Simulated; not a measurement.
# Cu2Ba2S2, PBE: a self-consistent calculation at fixed positions

Program: an electronic-structure code (development build), plane waves with its own PAW datasets. The cell is a known structure type with other elements put in, at an estimated volume. It was generated, and needn't be a real material.

## Input

Lengths are in Å, energies in eV and positions fractional. Keys for the starting density, mixing and convergence are left out.

```yaml
crystal:
  lattice:
    - [4.57237796, 0.0, 0.0]
    - [0.0, 4.57237796, 0.0]
    - [0.0, 0.0, 7.99549259]
  atoms:
    - { symbol: Cu, position: [0.0, 0.0, 0.0] }
    - { symbol: Cu, position: [0.5, 0.5, 0.0] }
    - { symbol: Ba, position: [0.0, 0.5, 0.168] }
    - { symbol: Ba, position: [0.5, 0.0, 0.832] }
    - { symbol: S, position: [0.0, 0.5, 0.688] }
    - { symbol: S, position: [0.5, 0.0, 0.312] }
kpoints:
  mp_grid: { grid: [4, 4, 3], shift: [0.5, 0.5, 0.0] }
magnetization:
  spin_polarized: false
scf:
  occupations: { method: fermi_dirac }
hamiltonian:
  pseudopotentials: { kind: paw }
  xc: pbe
basis:
  ecutwfc: 420
```

## Result

- Free energy: -26951.9824 eV per cell, -4491.9971 eV per atom (its zero depends on the PAW datasets)
- Energy extrapolated to zero smearing: -26951.9249 eV per cell
- Valence electrons: 70
- k-points at the start of the run: 6
- Spin: not polarised

Electrons near each atom are the smooth valence density's integral over a sphere (radii in Å: Cu 1.40, Ba 1.40, S 1.32). The spheres may overlap, only waves up to 11 Å⁻¹ are summed, and the values aren't ionic charges.

| Atom | Electrons |
|---|---|
| Cu 1 | 18.58 |
| Cu 2 | 18.58 |
| Ba 3 | 7.60 |
| Ba 4 | 7.60 |
| S 5 | 5.02 |
| S 6 | 5.02 |

Long-wave Fourier components of the smooth valence density, as its integral over the cell times exp(-iG·r), in electrons:

| h k l | d, Å | Re | Im |
|---|---|---|---|
| 0 0 1 | 7.995 | 40.5 | 0.00 |
| 0 0 2 | 3.998 | 21.5 | 0.00 |
| 0 1 1 | 3.969 | 0.00 | 1.82 |
| 0 1 -1 | 3.969 | 0.00 | -1.82 |
| 1 0 1 | 3.969 | 0.00 | -1.82 |
| 1 0 -1 | 3.969 | 0.00 | 1.82 |
| 1 1 0 | 3.233 | 16.6 | 0.00 |
| 1 -1 0 | 3.233 | 16.6 | 0.00 |
| 0 1 2 | 3.010 | 0.00 | 9.59 |
| 0 1 -2 | 3.010 | 0.00 | -9.59 |
| 1 0 2 | 3.010 | 0.00 | -9.59 |
| 1 0 -2 | 3.010 | 0.00 | 9.59 |
| 1 1 1 | 2.997 | 27.6 | 0.00 |
| 1 1 -1 | 2.997 | 27.6 | 0.00 |

This state isn't known to be the ground state.
